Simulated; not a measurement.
# Br6Ru2, r2SCAN: a self-consistent calculation at fixed positions

Program: an electronic-structure code (development build), plane waves with its own PAW datasets. The cell is a slab in vacuum. It was generated, and needn't be a real material.

## Input

Lengths are in Å, energies in eV and positions fractional. Keys for the starting density, mixing and convergence are left out.

```yaml
crystal:
  lattice:
    - [6.353004, 0.0, 0.0]
    - [0.039129, 5.770476, 0.0]
    - [0.0, 0.0, 21.22776148]
  atoms:
    - { symbol: Br, position: [0.921154, 0.243616, 0.40873941] }
    - { symbol: Br, position: [0.22329, 0.749676, 0.41433531] }
    - { symbol: Br, position: [0.908814, 0.168559, 0.58868363] }
    - { symbol: Br, position: [0.735178, 0.717721, 0.51095807] }
    - { symbol: Br, position: [0.433035, 0.200545, 0.50902619] }
    - { symbol: Br, position: [0.279239, 0.673661, 0.58140063] }
    - { symbol: Ru, position: [0.58786, 0.93676, 0.58738069] }
    - { symbol: Ru, position: [0.597904, 0.43272, 0.5912606] }
kpoints:
  mp_grid: { grid: [3, 3, 1], shift: [0.0, 0.5, 0.0] }
magnetization:
  spin_polarized: false
scf:
  occupations: { method: fermi_dirac }
hamiltonian:
  pseudopotentials: { kind: paw }
  xc: r2scan
basis:
  ecutwfc: 500
```

## Result

- Free energy: -28535.3494 eV per cell, -3566.9187 eV per atom (its zero depends on the PAW datasets)
- Energy extrapolated to zero smearing: -28535.1552 eV per cell
- Valence electrons: 74
- k-points at the start of the run: 5
- Spin: not polarised

Electrons near each atom are the smooth valence density's integral over a sphere (radii in Å: Br 1.40, Ru 1.40). The spheres may overlap, only waves up to 11 Å⁻¹ are summed, and the values aren't ionic charges.

| Atom | Electrons |
|---|---|
| Br 1 | 5.81 |
| Br 2 | 5.81 |
| Br 3 | 6.17 |
| Br 4 | 6.19 |
| Br 5 | 6.08 |
| Br 6 | 6.16 |
| Ru 7 | 15.22 |
| Ru 8 | 15.04 |

Long-wave Fourier components of the smooth valence density, as its integral over the cell times exp(-iG·r), in electrons:

| h k l | d, Å | Re | Im |
|---|---|---|---|
| 0 0 1 | 21.228 | -64.0 | 17.2 |
| 0 0 2 | 10.614 | 38.1 | -28.6 |
| 0 0 3 | 7.076 | -6.84 | 30.8 |
| 1 0 0 | 6.353 | -19.2 | 13.3 |
| 1 0 1 | 6.086 | 8.37 | -25.2 |
| 1 0 -1 | 6.086 | 25.7 | 2.35 |
| 0 1 0 | 5.771 | 1.07 | -0.10 |
| 0 1 1 | 5.568 | -0.90 | -0.31 |
| 0 1 -1 | 5.568 | -1.25 | -0.11 |
| 1 0 2 | 5.451 | 3.03 | 29.2 |
| 1 0 -2 | 5.451 | -25.5 | -16.1 |
| 0 0 4 | 5.307 | -18.5 | -24.0 |
| 0 1 2 | 5.070 | 0.85 | 0.97 |
| 0 1 -2 | 5.070 | 1.27 | 0.86 |

This state isn't known to be the ground state.
